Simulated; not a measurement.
# Sr2S6As2, a composed functional: a self-consistent calculation at fixed positions

Program: an electronic-structure code (development build), plane waves with its own PAW datasets. The cell is a known structure type with other elements put in, at an estimated volume. It was generated, and needn't be a real material.

## Input

Lengths are in Å, energies in eV and positions fractional. Keys for the starting density, mixing and convergence are left out.

```yaml
crystal:
  lattice:
    - [6.754881, 0.0, 0.0]
    - [-3.37744, 5.849898, 0.0]
    - [0.0, 0.0, 5.667548]
  atoms:
    - { symbol: Sr, position: [0.3333, 0.6667, 0.75] }
    - { symbol: Sr, position: [0.6666, 0.3333, 0.25] }
    - { symbol: S, position: [0.1686, 0.3372, 0.25] }
    - { symbol: S, position: [0.8314, 0.1686, 0.75] }
    - { symbol: S, position: [0.6628, 0.8314, 0.25] }
    - { symbol: S, position: [0.8314, 0.6628, 0.75] }
    - { symbol: S, position: [0.1686, 0.8314, 0.25] }
    - { symbol: S, position: [0.3372, 0.1686, 0.75] }
    - { symbol: As, position: [0.0, 0.0, 0.0] }
    - { symbol: As, position: [0.0, 0.0, 0.5] }
kpoints:
  mp_grid: { grid: [2, 2, 2], shift: [0, 0, 0] }
magnetization:
  spin_polarized: false
scf:
  occupations: { method: fermi_dirac }
hamiltonian:
  pseudopotentials: { kind: paw }
  xc: { exchange: pbesol, correlation: pbesol, exx: { coeff: 0.419 } }
total_charge: -1
basis:
  ecutwfc: 420
```

## Result

The hybrid ran on the mesh above. Its free energy and density were then corrected to a 3×3×3 mesh, by adding the change that a PBEsol run showed between the two meshes.

- Free energy: -22079.5834 eV per cell, -2207.9583 eV per atom (its zero depends on the PAW datasets)
- Valence electrons: 87
- k-points at the start of the run: 6
- Spin: not polarised

Electrons near each atom are the smooth valence density's integral over a sphere (radii in Å: Sr 1.40, S 1.32, As 1.40). The spheres may overlap, only waves up to 11 Å⁻¹ are summed, and the values aren't ionic charges.

| Atom | Electrons |
|---|---|
| Sr 1 | 7.89 |
| Sr 2 | 7.89 |
| S 3 | 5.42 |
| S 4 | 5.41 |
| S 5 | 5.41 |
| S 6 | 5.42 |
| S 7 | 5.41 |
| S 8 | 5.41 |
| As 9 | 14.22 |
| As 10 | 14.22 |

Long-wave Fourier components of the smooth valence density, as its integral over the cell times exp(-iG·r), in electrons:

| h k l | d, Å | Re | Im |
|---|---|---|---|
| 1 0 0 | 5.850 | 23.1 | 0.00 |
| 1 -1 0 | 5.850 | 23.1 | 0.00 |
| 0 1 0 | 5.850 | 23.1 | 0.00 |
| 1 0 1 | 4.071 | 3.61 | 0.00 |
| 1 0 -1 | 4.071 | -3.61 | 0.00 |
| 1 -1 1 | 4.071 | -3.61 | 0.00 |
| 1 -1 -1 | 4.071 | 3.61 | 0.00 |
| 0 1 1 | 4.071 | -3.62 | 0.00 |
| 0 1 -1 | 4.071 | 3.62 | 0.00 |
| 2 -1 0 | 3.377 | 24.9 | 0.01 |
| 1 1 0 | 3.377 | 24.9 | 0.00 |
| 1 -2 0 | 3.377 | 24.9 | 0.00 |
| 2 0 0 | 2.925 | 7.56 | 0.00 |
| 2 -2 0 | 2.925 | 7.56 | 0.00 |

This state isn't known to be the ground state.
